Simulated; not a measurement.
# Cu4Sn2S5, r2SCAN: a self-consistent calculation at fixed positions

Program: an electronic-structure code (development build), plane waves with its own PAW datasets. The cell is a crystal's, with a point defect. It was generated, and needn't be a real material.

## Input

Lengths are in Å, energies in eV and positions fractional. Keys for the starting density, mixing and convergence are left out.

```yaml
crystal:
  lattice:
    - [3.311616, 5.696439, -0.022439]
    - [3.355284, -5.721658, 0.016335]
    - [2.233464, 0.012686, -6.290335]
  atoms:
    - { symbol: Cu, position: [0.113256, 0.939447, 0.954056] }
    - { symbol: Cu, position: [0.910531, 0.088225, 0.46761] }
    - { symbol: Cu, position: [0.74324, 0.233108, 0.966269] }
    - { symbol: Cu, position: [0.248965, 0.768436, 0.46437] }
    - { symbol: Sn, position: [0.416457, 0.627868, 0.962255] }
    - { symbol: Sn, position: [0.585548, 0.441173, 0.442394] }
    - { symbol: S, position: [0.826628, 0.017186, 0.838849] }
    - { symbol: S, position: [0.004114, 0.831818, 0.355826] }
    - { symbol: S, position: [0.662711, 0.128272, 0.357467] }
    - { symbol: S, position: [0.100844, 0.64727, 0.823704] }
    - { symbol: S, position: [0.283574, 0.454196, 0.364848] }
kpoints:
  mp_grid: { grid: [4, 3, 3], shift: [0.0, 0.5, 0.0] }
magnetization:
  spin_polarized: false
scf:
  occupations: { method: fermi_dirac }
  lower_state_search: "off"
hamiltonian:
  pseudopotentials: { kind: paw }
  xc: r2scan
total_charge: -2
basis:
  ecutwfc: 500
```

## Result

- Free energy: -43116.0088 eV per cell, -3919.6372 eV per atom (its zero depends on the PAW datasets)
- Energy extrapolated to zero smearing: -43115.9892 eV per cell
- Valence electrons: 136
- k-points at the start of the run: 19
- Spin: not polarised

Electrons near each atom are the smooth valence density's integral over a sphere (radii in Å: Cu 1.40, Sn 1.40, S 1.32). The spheres may overlap, only waves up to 11 Å⁻¹ are summed, and the values aren't ionic charges.

| Atom | Electrons |
|---|---|
| Cu 1 | 18.50 |
| Cu 2 | 19.15 |
| Cu 3 | 18.76 |
| Cu 4 | 18.99 |
| Sn 5 | 12.32 |
| Sn 6 | 12.54 |
| S 7 | 5.70 |
| S 8 | 5.64 |
| S 9 | 5.71 |
| S 10 | 5.57 |
| S 11 | 5.72 |

Long-wave Fourier components of the smooth valence density, as its integral over the cell times exp(-iG·r), in electrons:

| h k l | d, Å | Re | Im |
|---|---|---|---|
| 0 0 1 | 6.288 | -4.52 | -2.91 |
| 1 -1 0 | 5.709 | -12.1 | 5.35 |
| 0 1 0 | 5.525 | 19.0 | 4.00 |
| 1 0 0 | 5.481 | 14.7 | -1.25 |
| 0 1 1 | 4.924 | 0.94 | -1.33 |
| 1 0 1 | 4.915 | -1.37 | 10.0 |
| 1 -1 1 | 4.241 | -4.55 | -10.1 |
| 1 -1 -1 | 4.213 | -4.01 | -4.63 |
| 0 1 -1 | 3.655 | 4.96 | -8.76 |
| 1 0 -1 | 3.633 | -0.59 | 0.28 |
| 1 1 1 | 3.284 | 0.89 | -5.14 |
| 1 -2 0 | 3.269 | -8.77 | 0.13 |
| 2 -1 0 | 3.241 | -6.46 | -3.77 |
| 1 0 2 | 3.161 | 7.47 | 5.15 |

This state isn't known to be the ground state.
